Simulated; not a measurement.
# Mo2O2Br2, PBE with spin-orbit coupling: a self-consistent calculation at fixed positions

Program: an electronic-structure code (development build), plane waves with its own PAW datasets. The cell is a known structure type with other elements put in, at an estimated volume. It was generated, and needn't be a real material.

## Input

Lengths are in Å, energies in eV and positions fractional. Keys for the starting density, mixing and convergence are left out.

```yaml
crystal:
  lattice:
    - [3.843011, 0.0, 0.0]
    - [0.0, 3.440895, 0.0]
    - [0.0, 0.0, 8.576786]
  atoms:
    - { symbol: Mo, position: [0.25, 0.25, 0.104], spin: 2, spin_axis: [0.0, 0.0, 1.0] }
    - { symbol: Mo, position: [0.75, 0.75, 0.896], spin: -2, spin_axis: [0.0, 0.0, 1.0] }
    - { symbol: O, position: [0.25, 0.75, 0.963] }
    - { symbol: O, position: [0.75, 0.25, 0.037] }
    - { symbol: Br, position: [0.25, 0.75, 0.328] }
    - { symbol: Br, position: [0.75, 0.25, 0.672] }
kpoints:
  mp_grid: { grid: [5, 5, 2], shift: [0.0, 0.5, 0.5] }
magnetization:
  noncollinear: true
  spin_orbit: true
scf:
  occupations: { method: fermi_dirac }
hamiltonian:
  pseudopotentials: { kind: paw_fr }
  xc: pbe
basis:
  ecutwfc: 420
```

## Result

- Free energy: -16615.9967 eV per cell, -2769.3328 eV per atom (its zero depends on the PAW datasets)
- Energy extrapolated to zero smearing: -16615.9537 eV per cell
- Valence electrons: 54
- k-points at the start of the run: 13
- Spin: spinor wavefunctions
- Total spin moment of the cell: about (0.0, 0.0, 0.0) μB

Electrons near each atom are the smooth valence density's integral over a sphere (radii in Å: Mo 1.40, O 0.95, Br 1.40). The spheres may overlap, only waves up to 11 Å⁻¹ are summed, and the values aren't ionic charges. The spin moments are the program's own, under a smooth weight round each atom that overlaps its neighbours', so an atom can show some of a neighbour's spin and they needn't add up to the total.

| Atom | Electrons | Spin moment (x, y, z), μB |
|---|---|---|
| Mo 1 | 12.96 | 0.00, 0.00, 1.57 |
| Mo 2 | 12.96 | 0.00, 0.00, -1.57 |
| O 3 | 5.85 | 0.00, 0.00, -0.09 |
| O 4 | 5.85 | 0.00, 0.00, 0.09 |
| Br 5 | 6.16 | 0.00, 0.00, 0.07 |
| Br 6 | 6.16 | 0.00, 0.00, -0.07 |

Long-wave Fourier components of the smooth valence density, as its integral over the cell times exp(-iG·r), in electrons:

| h k l | d, Å | Re | Im |
|---|---|---|---|
| 0 0 1 | 8.577 | 25.6 | 0.00 |
| 0 0 2 | 4.288 | 9.40 | 0.00 |
| 1 0 1 | 3.507 | -14.9 | 0.00 |
| 1 0 -1 | 3.507 | 14.9 | 0.00 |
| 0 1 1 | 3.193 | -6.40 | 0.00 |
| 0 1 -1 | 3.193 | 6.40 | 0.00 |
| 1 0 2 | 2.862 | -6.08 | 0.00 |
| 1 0 -2 | 2.862 | 6.08 | 0.00 |
| 0 0 3 | 2.859 | 6.28 | 0.00 |
| 0 1 2 | 2.684 | -20.6 | 0.00 |
| 0 1 -2 | 2.684 | 20.6 | 0.00 |
| 1 1 0 | 2.563 | -1.01 | 0.00 |
| 1 -1 0 | 2.563 | 1.01 | 0.00 |
| 1 1 1 | 2.456 | -3.91 | 0.00 |

This state isn't known to be the ground state.
